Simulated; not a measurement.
# CaNiO2, a composed functional: a self-consistent calculation at fixed positions

Program: an electronic-structure code (development build), plane waves with its own PAW datasets. The cell is a known structure type with other elements put in, then strained and with its atoms displaced. It was generated, and needn't be a real material.

## Input

Lengths are in Å, energies in eV and positions fractional. Keys for the starting density, mixing and convergence are left out.

```yaml
crystal:
  lattice:
    - [3.698573, -0.072549, -0.02981]
    - [-0.072549, 3.772632, -0.033647]
    - [-0.0257, -0.029008, 3.356635]
  atoms:
    - { symbol: Ca, position: [0.47781, 0.484702, 0.490954], spin: 0.0 }
    - { symbol: Ni, position: [0.99016, 0.016818, 0.998021], spin: 2.0 }
    - { symbol: O, position: [0.525858, 0.012701, 0.995797], spin: 0.0 }
    - { symbol: O, position: [0.005598, 0.499026, 0.022637], spin: 0.0 }
kpoints:
  mp_grid: { grid: [3, 3, 3], shift: [0, 0, 0] }
magnetization:
  spin_polarized: true
scf:
  occupations: { method: fermi_dirac }
hamiltonian:
  pseudopotentials: { kind: paw }
  xc: { exchange: pbesol, correlation: pbesol, exx: { coeff: 0.176 } }
basis:
  ecutwfc: 420
```

## Result

The hybrid ran on the mesh above. Its free energy and density were then corrected to a 5×5×5 mesh, by adding the change that a PBEsol run showed between the two meshes.

- Free energy: -8736.5963 eV per cell, -2184.1491 eV per atom (its zero depends on the PAW datasets)
- Valence electrons: 40
- k-points at the start of the run: 14
- Spin: collinear, with every site's spin moment under 0.01 μB

Electrons near each atom are the smooth valence density's integral over a sphere (radii in Å: Ca 1.40, Ni 1.38, O 0.95). The spheres may overlap, only waves up to 11 Å⁻¹ are summed, and the values aren't ionic charges.

| Atom | Electrons |
|---|---|
| Ca 1 | 8.57 |
| Ni 2 | 18.69 |
| O 3 | 5.78 |
| O 4 | 5.73 |

Long-wave Fourier components of the smooth valence density, as its integral over the cell times exp(-iG·r), in electrons:

| h k l | d, Å | Re | Im |
|---|---|---|---|
| 0 1 0 | 3.770 | 8.02 | -2.65 |
| 1 0 0 | 3.696 | 8.18 | 0.63 |
| 0 0 1 | 3.356 | 17.6 | -0.74 |
| 1 -1 0 | 2.692 | 9.42 | 2.92 |
| 1 1 0 | 2.589 | 9.36 | 1.71 |
| 0 1 -1 | 2.529 | 17.0 | -2.28 |
| 1 0 -1 | 2.505 | 17.0 | 2.15 |
| 0 1 1 | 2.485 | 16.8 | -0.08 |
| 1 0 1 | 2.465 | 16.6 | 1.64 |
| 1 -1 1 | 2.101 | 0.52 | 2.37 |
| 1 -1 -1 | 2.099 | 0.53 | 1.78 |
| 1 1 -1 | 2.074 | 0.85 | -0.80 |
| 1 1 1 | 2.027 | 1.08 | -0.18 |
| 0 2 0 | 1.885 | 18.5 | -1.90 |

This state isn't known to be the ground state.
